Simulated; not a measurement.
# Cd2Bi2, LDA +U with spin-orbit coupling: a self-consistent calculation at fixed positions

Program: an electronic-structure code (development build), plane waves with its own PAW datasets. The cell is a known structure type with other elements put in, at an estimated volume. It was generated, and needn't be a real material.

## Input

Lengths are in Å, energies in eV and positions fractional. Keys for the starting density, mixing and convergence are left out.

```yaml
crystal:
  lattice:
    - [5.045301, 0.0, 0.0]
    - [0.0, 5.045301, 0.0]
    - [0.0, 0.0, 4.838201]
  atoms:
    - { symbol: Cd, position: [0.0, 0.5, 0.5] }
    - { symbol: Cd, position: [0.5, 0.0, 0.5] }
    - { symbol: Bi, position: [0.0, 0.0, 0.0] }
    - { symbol: Bi, position: [0.5, 0.5, 0.0] }
kpoints:
  mp_grid: { grid: [4, 4, 4], shift: [0.0, 0.0, 0.5] }
magnetization:
  noncollinear: true
  spin_orbit: true
scf:
  occupations: { method: cold, width: 0.0185 }
hamiltonian:
  pseudopotentials: { kind: paw_fr }
  xc: lda
  hubbard:
    projectors: all-electron-ortho-atomic
    sites: [{ species: Cd, l: d, u_eff: 6.77 }]
basis:
  ecutwfc: 420
```

## Result

- Free energy: -40491.5517 eV per cell, -10122.8879 eV per atom (its zero depends on the PAW datasets)
- Energy extrapolated to zero smearing: -40491.5515 eV per cell
- Valence electrons: 70
- k-points at the start of the run: 12
- Spin: spinor wavefunctions, with every site's spin moment under 0.01 μB

Electrons near each atom are the smooth valence density's integral over a sphere (radii in Å: Cd 1.40, Bi 1.40). The spheres may overlap, only waves up to 11 Å⁻¹ are summed, and the values aren't ionic charges.

| Atom | Electrons |
|---|---|
| Cd 1 | 18.61 |
| Cd 2 | 18.61 |
| Bi 3 | 12.77 |
| Bi 4 | 12.77 |

Eigenvalues of the Hubbard occupation matrices (spin and orbital together):

- Cd 1 4d: 1.00 1.00 1.00 1.00 1.00 1.00 1.00 1.00 1.00 1.00
- Cd 2 4d: 1.00 1.00 1.00 1.00 1.00 1.00 1.00 1.00 1.00 1.00

Long-wave Fourier components of the smooth valence density, as its integral over the cell times exp(-iG·r), in electrons:

| h k l | d, Å | Re | Im |
|---|---|---|---|
| 0 0 1 | 4.838 | -11.0 | 0.00 |
| 1 1 0 | 3.568 | -11.2 | 0.00 |
| 1 -1 0 | 3.568 | -11.2 | 0.00 |
| 1 1 1 | 2.871 | 41.1 | 0.00 |
| 1 1 -1 | 2.871 | 41.1 | 0.00 |
| 1 -1 1 | 2.871 | 41.1 | 0.00 |
| 1 -1 -1 | 2.871 | 41.1 | 0.00 |
| 0 2 0 | 2.523 | 36.3 | 0.00 |
| 2 0 0 | 2.523 | 36.3 | 0.00 |
| 0 0 2 | 2.419 | 34.6 | 0.00 |
| 0 2 1 | 2.237 | -10.3 | 0.00 |
| 0 2 -1 | 2.237 | -10.3 | 0.00 |
| 2 0 1 | 2.237 | -10.3 | 0.00 |
| 2 0 -1 | 2.237 | -10.3 | 0.00 |

This state isn't known to be the ground state.
